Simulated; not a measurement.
# Ge2Al2Sr3, a composed functional: a self-consistent calculation at fixed positions

Program: an electronic-structure code (development build), plane waves with its own PAW datasets. The cell is a known structure type with other elements put in, at an estimated volume. It was generated, and needn't be a real material.

## Input

Lengths are in Å, energies in eV and positions fractional. Keys for the starting density, mixing and convergence are left out.

```yaml
crystal:
  lattice:
    - [0.0, 0.0, 4.922386]
    - [4.152148, 0.0, 0.0]
    - [2.076074, 9.687154, -2.461193]
  atoms:
    - { symbol: Ge, position: [0.361, 0.639, 0.722] }
    - { symbol: Ge, position: [0.639, 0.361, 0.278] }
    - { symbol: Al, position: [0.434, 0.066, 0.868] }
    - { symbol: Al, position: [0.566, 0.934, 0.132] }
    - { symbol: Sr, position: [0.0, 0.5, 0.0] }
    - { symbol: Sr, position: [0.185, 0.815, 0.37] }
    - { symbol: Sr, position: [0.815, 0.185, 0.63] }
kpoints:
  mp_grid: { grid: [4, 5, 2], shift: [0.0, 0.5, 0.5] }
magnetization:
  spin_polarized: false
scf:
  occupations: { method: fermi_dirac, width: 0.0801 }
  lower_state_search: "off"
hamiltonian:
  pseudopotentials: { kind: paw }
  xc: { exchange: r2scan, correlation: pbesol }
basis:
  ecutwfc: 500
```

## Result

- Free energy: -20391.7147 eV per cell, -2913.1021 eV per atom (its zero depends on the PAW datasets)
- Energy extrapolated to zero smearing: -20391.6973 eV per cell
- Valence electrons: 64
- k-points at the start of the run: 20
- Spin: not polarised

Electrons near each atom are the smooth valence density's integral over a sphere (radii in Å: Ge 1.40, Al 1.40, Sr 1.40). The spheres may overlap, only waves up to 11 Å⁻¹ are summed, and the values aren't ionic charges.

| Atom | Electrons |
|---|---|
| Ge 1 | 13.05 |
| Ge 2 | 13.05 |
| Al 3 | 2.16 |
| Al 4 | 2.16 |
| Sr 5 | 8.04 |
| Sr 6 | 8.00 |
| Sr 7 | 8.00 |

Long-wave Fourier components of the smooth valence density, as its integral over the cell times exp(-iG·r), in electrons:

| h k l | d, Å | Re | Im |
|---|---|---|---|
| 0 0 1 | 9.687 | -4.47 | 0.00 |
| 0 0 2 | 4.844 | -16.8 | 0.00 |
| 1 0 0 | 4.771 | -5.91 | 0.00 |
| 1 0 -1 | 4.771 | -5.91 | 0.00 |
| 0 1 0 | 4.060 | -13.5 | 0.00 |
| 0 1 1 | 4.060 | -13.5 | 0.00 |
| 1 0 1 | 3.915 | 13.4 | 0.00 |
| 1 0 -2 | 3.915 | 13.4 | 0.00 |
| 0 1 2 | 3.493 | 3.64 | 0.00 |
| 0 1 -1 | 3.493 | 3.64 | 0.00 |
| 0 0 3 | 3.229 | 22.3 | 0.00 |
| 1 1 0 | 3.174 | 23.8 | 0.00 |
| 1 -1 -1 | 3.174 | 23.8 | 0.00 |
| 1 0 2 | 3.045 | 20.2 | 0.00 |

This state isn't known to be the ground state.
